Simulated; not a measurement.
# Al4Cd2S8, PBEsol: a self-consistent calculation at fixed positions

Program: an electronic-structure code (development build), plane waves with its own PAW datasets. The cell is a known structure type with other elements put in, then strained and with its atoms displaced. It was generated, and needn't be a real material.

## Input

Lengths are in Å, energies in eV and positions fractional. Keys for the starting density, mixing and convergence are left out.

```yaml
crystal:
  lattice:
    - [0.144525, 5.115536, 4.940668]
    - [5.364472, -0.190847, 5.276041]
    - [5.228006, 5.314444, -0.054382]
  atoms:
    - { symbol: Al, position: [0.055331, 0.980376, 0.014397] }
    - { symbol: Al, position: [0.49231, 0.003355, 0.00828] }
    - { symbol: Al, position: [0.003566, 0.057323, 0.46318] }
    - { symbol: Al, position: [0.992281, 0.516391, 0.028207] }
    - { symbol: Cd, position: [0.371146, 0.376576, 0.404907] }
    - { symbol: Cd, position: [0.62452, 0.628259, 0.60796] }
    - { symbol: S, position: [0.245299, 0.22828, 0.238339] }
    - { symbol: S, position: [0.221146, 0.731263, 0.750311] }
    - { symbol: S, position: [0.198543, 0.262264, 0.796639] }
    - { symbol: S, position: [0.742982, 0.215451, 0.782073] }
    - { symbol: S, position: [0.815298, 0.205769, 0.232636] }
    - { symbol: S, position: [0.751076, 0.760643, 0.764189] }
    - { symbol: S, position: [0.234923, 0.771749, 0.243847] }
    - { symbol: S, position: [0.769654, 0.754651, 0.184057] }
kpoints:
  mp_grid: { grid: [3, 3, 3], shift: [0.5, 0.0, 0.5] }
magnetization:
  spin_polarized: false
scf:
  occupations: { method: fermi_dirac }
  lower_state_search: "off"
hamiltonian:
  pseudopotentials: { kind: paw }
  xc: pbesol
total_charge: -2
basis:
  ecutwfc: 420
```

## Result

- Free energy: -25539.1059 eV per cell, -1824.2218 eV per atom (its zero depends on the PAW datasets)
- Energy extrapolated to zero smearing: -25539.0244 eV per cell
- Valence electrons: 102
- k-points at the start of the run: 14
- Spin: not polarised

Electrons near each atom are the smooth valence density's integral over a sphere (radii in Å: Al 1.40, Cd 1.40, S 1.32). The spheres may overlap, only waves up to 11 Å⁻¹ are summed, and the values aren't ionic charges.

| Atom | Electrons |
|---|---|
| Al 1 | 2.43 |
| Al 2 | 2.28 |
| Al 3 | 2.41 |
| Al 4 | 2.49 |
| Cd 5 | 18.90 |
| Cd 6 | 18.93 |
| S 7 | 5.59 |
| S 8 | 5.48 |
| S 9 | 5.51 |
| S 10 | 5.39 |
| S 11 | 5.54 |
| S 12 | 5.36 |
| S 13 | 5.52 |
| S 14 | 5.57 |

Long-wave Fourier components of the smooth valence density, as its integral over the cell times exp(-iG·r), in electrons:

| h k l | d, Å | Re | Im |
|---|---|---|---|
| 0 1 0 | 6.285 | -18.1 | 0.44 |
| 0 0 1 | 6.065 | -18.8 | 0.41 |
| 1 1 1 | 5.987 | 12.4 | -1.29 |
| 1 0 0 | 5.764 | -15.7 | -1.05 |
| 1 0 1 | 5.299 | 4.18 | -0.45 |
| 0 1 1 | 5.218 | 4.79 | -2.50 |
| 1 1 0 | 5.119 | -0.78 | -0.04 |
| 0 1 -1 | 3.827 | 31.2 | 2.85 |
| 1 2 1 | 3.758 | -30.1 | -0.07 |
| 1 1 2 | 3.727 | -30.2 | 2.84 |
| 1 -1 0 | 3.710 | 30.8 | 3.23 |
| 1 0 -1 | 3.559 | 30.7 | 3.71 |
| 2 1 1 | 3.552 | -30.2 | -0.93 |
| 1 -1 1 | 3.263 | -23.4 | -0.72 |

This state isn't known to be the ground state.
